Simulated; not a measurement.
# Rb2MoNaF6, r2SCAN with spin-orbit coupling: a self-consistent calculation at fixed positions

Program: an electronic-structure code (development build), plane waves with its own PAW datasets. The cell is strained, with displaced atoms. It was generated, and needn't be a real material.

## Input

Lengths are in Å, energies in eV and positions fractional. Keys for the starting density, mixing and convergence are left out.

```yaml
crystal:
  lattice:
    - [-0.168405, 4.320792, 4.44026]
    - [4.101673, -0.106816, 4.378672]
    - [4.272537, 4.430068, -0.277681]
  atoms:
    - { symbol: Rb, position: [0.248808, 0.28582, 0.254323] }
    - { symbol: Rb, position: [0.750117, 0.745907, 0.745042] }
    - { symbol: Mo, position: [0.001616, 0.013963, 0.989808] }
    - { symbol: Na, position: [0.514048, 0.512106, 0.473106] }
    - { symbol: F, position: [0.757468, 0.239772, 0.25985] }
    - { symbol: F, position: [0.207024, 0.784351, 0.240733] }
    - { symbol: F, position: [0.203193, 0.777707, 0.746938] }
    - { symbol: F, position: [0.766735, 0.243096, 0.773494] }
    - { symbol: F, position: [0.270263, 0.24441, 0.735672] }
    - { symbol: F, position: [0.746519, 0.823007, 0.231128] }
kpoints:
  mp_grid: { grid: [4, 4, 4], shift: [0.0, 0.0, 0.5] }
magnetization:
  noncollinear: true
  spin_orbit: true
scf:
  occupations: { method: gaussian, width: 0.0984 }
hamiltonian:
  pseudopotentials: { kind: paw_fr }
  xc: r2scan
basis:
  ecutwfc: 500
```

## Result

- Free energy: -17865.8674 eV per cell, -1786.5867 eV per atom (its zero depends on the PAW datasets)
- Energy extrapolated to zero smearing: -17865.8228 eV per cell
- Valence electrons: 83
- k-points at the start of the run: 32
- Spin: spinor wavefunctions, with every site's spin moment under 0.01 μB

Electrons near each atom are the smooth valence density's integral over a sphere (radii in Å: Rb 1.40, Mo 1.40, Na 1.40, F 0.96). The spheres may overlap, only waves up to 11 Å⁻¹ are summed, and the values aren't ionic charges.

| Atom | Electrons |
|---|---|
| Rb 1 | 7.45 |
| Rb 2 | 7.45 |
| Mo 3 | 12.66 |
| Na 4 | 8.41 |
| F 5 | 6.74 |
| F 6 | 6.74 |
| F 7 | 6.73 |
| F 8 | 6.74 |
| F 9 | 6.70 |
| F 10 | 6.74 |

Long-wave Fourier components of the smooth valence density, as its integral over the cell times exp(-iG·r), in electrons:

| h k l | d, Å | Re | Im |
|---|---|---|---|
| 0 0 1 | 5.303 | 3.88 | -0.62 |
| 1 0 0 | 5.141 | 6.85 | 1.07 |
| 0 1 0 | 5.036 | 7.75 | -1.17 |
| 1 1 1 | 4.883 | 7.70 | -1.15 |
| 1 1 0 | 4.534 | 18.9 | 3.10 |
| 1 0 1 | 4.425 | 18.7 | 2.56 |
| 0 1 1 | 4.262 | 18.0 | -0.42 |
| 0 1 -1 | 3.246 | 13.4 | -0.28 |
| 1 0 -1 | 3.232 | 12.6 | -0.73 |
| 2 1 1 | 3.093 | 12.3 | 2.18 |
| 1 -1 0 | 3.073 | 12.4 | -0.62 |
| 1 1 2 | 3.066 | 12.1 | 0.74 |
| 1 2 1 | 2.993 | 12.3 | -0.60 |
| 1 1 -1 | 2.812 | -1.07 | 1.80 |

A later search on this cell and these settings reached a state 208 meV per atom lower, so the state above isn't the ground state.
